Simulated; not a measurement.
# Bi2Ni2Se8B2, PBEsol: a self-consistent calculation at fixed positions

Program: an electronic-structure code (development build), plane waves with its own PAW datasets. The cell is a known structure type with other elements put in, then strained and with its atoms displaced. It was generated, and needn't be a real material.

## Input

Lengths are in Å, energies in eV and positions fractional. Keys for the starting density, mixing and convergence are left out.

```yaml
crystal:
  lattice:
    - [-0.008196, 5.911806, 0.073952]
    - [7.300604, -2.965738, -0.032137]
    - [1.475539, -0.08967, -7.079876]
  atoms:
    - { symbol: Bi, position: [0.459103, 0.90753, 0.254108] }
    - { symbol: Bi, position: [0.549558, 0.095708, 0.749398] }
    - { symbol: Ni, position: [0.82336, 0.641587, 0.691315] }
    - { symbol: Ni, position: [0.182265, 0.362226, 0.309895] }
    - { symbol: Se, position: [0.335709, 0.678391, 0.544274] }
    - { symbol: Se, position: [0.658358, 0.318768, 0.452821] }
    - { symbol: Se, position: [0.968334, 0.934916, 0.315826] }
    - { symbol: Se, position: [0.0318, 0.068381, 0.681416] }
    - { symbol: Se, position: [0.615406, 0.717573, 0.066428] }
    - { symbol: Se, position: [0.890002, 0.280858, 0.927551] }
    - { symbol: Se, position: [0.389373, 0.27874, 0.929371] }
    - { symbol: Se, position: [0.115003, 0.719797, 0.065987] }
    - { symbol: B, position: [0.895863, 0.798889, 0.156874] }
    - { symbol: B, position: [0.108595, 0.206927, 0.844005] }
kpoints:
  mp_grid: { grid: [4, 3, 3], shift: [0.5, 0.5, 0.5] }
magnetization:
  spin_polarized: false
scf:
  occupations: { method: cold, width: 0.1733 }
  lower_state_search: "off"
hamiltonian:
  pseudopotentials: { kind: paw }
  xc: pbesol
basis:
  ecutwfc: 420
```

## Result

- Free energy: -79781.9387 eV per cell, -5698.7099 eV per atom (its zero depends on the PAW datasets)
- Energy extrapolated to zero smearing: -79781.9396 eV per cell
- Valence electrons: 200
- k-points at the start of the run: 18
- Spin: not polarised

Electrons near each atom are the smooth valence density's integral over a sphere (radii in Å: Bi 1.40, Ni 1.38, Se 1.40, B 1.15). The spheres may overlap, only waves up to 11 Å⁻¹ are summed, and the values aren't ionic charges.

| Atom | Electrons |
|---|---|
| Bi 1 | 13.01 |
| Bi 2 | 13.06 |
| Ni 3 | 16.81 |
| Ni 4 | 16.81 |
| Se 5 | 14.98 |
| Se 6 | 14.97 |
| Se 7 | 15.48 |
| Se 8 | 15.43 |
| Se 9 | 15.48 |
| Se 10 | 15.46 |
| Se 11 | 15.54 |
| Se 12 | 15.35 |
| B 13 | 4.29 |
| B 14 | 4.35 |

Long-wave Fourier components of the smooth valence density, as its integral over the cell times exp(-iG·r), in electrons:

| h k l | d, Å | Re | Im |
|---|---|---|---|
| 0 1 0 | 7.144 | 4.59 | -0.44 |
| 0 0 1 | 7.079 | 3.26 | 0.58 |
| 0 1 1 | 5.634 | 19.6 | 0.25 |
| 1 0 0 | 5.466 | 7.44 | 0.02 |
| 1 -1 0 | 5.457 | 7.01 | 0.15 |
| 0 1 -1 | 4.584 | -18.6 | 0.52 |
| 1 -1 -1 | 4.549 | -18.6 | 0.05 |
| 1 0 1 | 4.446 | -18.9 | 1.39 |
| 1 0 -1 | 4.216 | 18.6 | -0.37 |
| 1 -1 1 | 4.126 | 19.3 | -1.03 |
| 1 1 0 | 3.713 | 2.09 | 1.63 |
| 1 -2 0 | 3.704 | 2.31 | 0.00 |
| 0 2 0 | 3.572 | -45.0 | -0.93 |
| 1 -2 -1 | 3.545 | -11.7 | 0.07 |

This state isn't known to be the ground state.
